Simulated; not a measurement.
# Fe2Li2S6, r2SCAN: a self-consistent calculation at fixed positions

Program: an electronic-structure code (development build), plane waves with its own PAW datasets. The cell is a known structure type with other elements put in, at an estimated volume. It was generated, and needn't be a real material.

## Input

Lengths are in Å, energies in eV and positions fractional. Keys for the starting density, mixing and convergence are left out.

```yaml
crystal:
  lattice:
    - [4.37158368, 0.0, 4.37158368]
    - [0.0, 4.37158368, 0.0]
    - [4.37158368, 0.0, -4.37158368]
  atoms:
    - { symbol: Fe, position: [0.0, 0.5, 0.5] }
    - { symbol: Fe, position: [0.5, 0.5, 0.0] }
    - { symbol: Li, position: [0.0, 0.0, 0.0] }
    - { symbol: Li, position: [0.5, 0.0, 0.5] }
    - { symbol: S, position: [0.25, 0.5, 0.25] }
    - { symbol: S, position: [0.75, 0.5, 0.75] }
    - { symbol: S, position: [0.25, 0.5, 0.75] }
    - { symbol: S, position: [0.75, 0.5, 0.25] }
    - { symbol: S, position: [0.0, 0.0, 0.5] }
    - { symbol: S, position: [0.5, 0.0, 0.0] }
kpoints:
  mp_grid: { grid: [3, 4, 3], shift: [0.0, 0.0, 0.0] }
magnetization:
  spin_polarized: true
scf:
  occupations: { method: fermi_dirac, width: 0.078 }
hamiltonian:
  pseudopotentials: { kind: paw }
  xc: r2scan
basis:
  ecutwfc: 500
```

## Result

- Free energy: -14817.9073 eV per cell, -1481.7907 eV per atom (its zero depends on the PAW datasets)
- Energy extrapolated to zero smearing: -14817.8613 eV per cell
- Valence electrons: 74
- k-points at the start of the run: 9
- Spin: collinear
- Total spin moment of the cell: about 7.5 μB

Electrons near each atom are the smooth valence density's integral over a sphere (radii in Å: Fe 1.40, Li 1.40, S 1.32). The spheres may overlap, only waves up to 11 Å⁻¹ are summed, and the values aren't ionic charges. The spin moments are the program's own, from other spheres that don't overlap.

| Atom | Electrons | Spin moment, μB |
|---|---|---|
| Fe 1 | 16.53 | 2.63 |
| Fe 2 | 16.53 | 2.63 |
| Li 3 | 2.27 | 0.02 |
| Li 4 | 2.27 | 0.02 |
| S 5 | 5.43 | 0.22 |
| S 6 | 5.43 | 0.22 |
| S 7 | 5.43 | 0.22 |
| S 8 | 5.43 | 0.22 |
| S 9 | 5.44 | 0.15 |
| S 10 | 5.44 | 0.15 |

Long-wave Fourier components of the smooth valence density, as its integral over the cell times exp(-iG·r), in electrons:

| h k l | d, Å | Re | Im |
|---|---|---|---|
| 0 1 0 | 4.372 | -30.5 | 0.00 |
| 1 0 1 | 4.372 | -30.5 | 0.00 |
| 1 0 -1 | 4.372 | -30.5 | 0.00 |
| 0 0 2 | 3.091 | 21.0 | 0.00 |
| 1 1 1 | 3.091 | 21.0 | 0.00 |
| 1 1 -1 | 3.091 | 21.0 | 0.00 |
| 1 -1 1 | 3.091 | 21.0 | 0.00 |
| 1 -1 -1 | 3.091 | 21.0 | 0.00 |
| 2 0 0 | 3.091 | 21.0 | 0.00 |
| 0 1 2 | 2.524 | -6.21 | 0.00 |
| 0 1 -2 | 2.524 | -6.21 | 0.00 |
| 2 1 0 | 2.524 | -6.21 | 0.00 |
| 2 -1 0 | 2.524 | -6.21 | 0.00 |
| 0 2 0 | 2.186 | 28.2 | 0.00 |

This state isn't known to be the ground state.
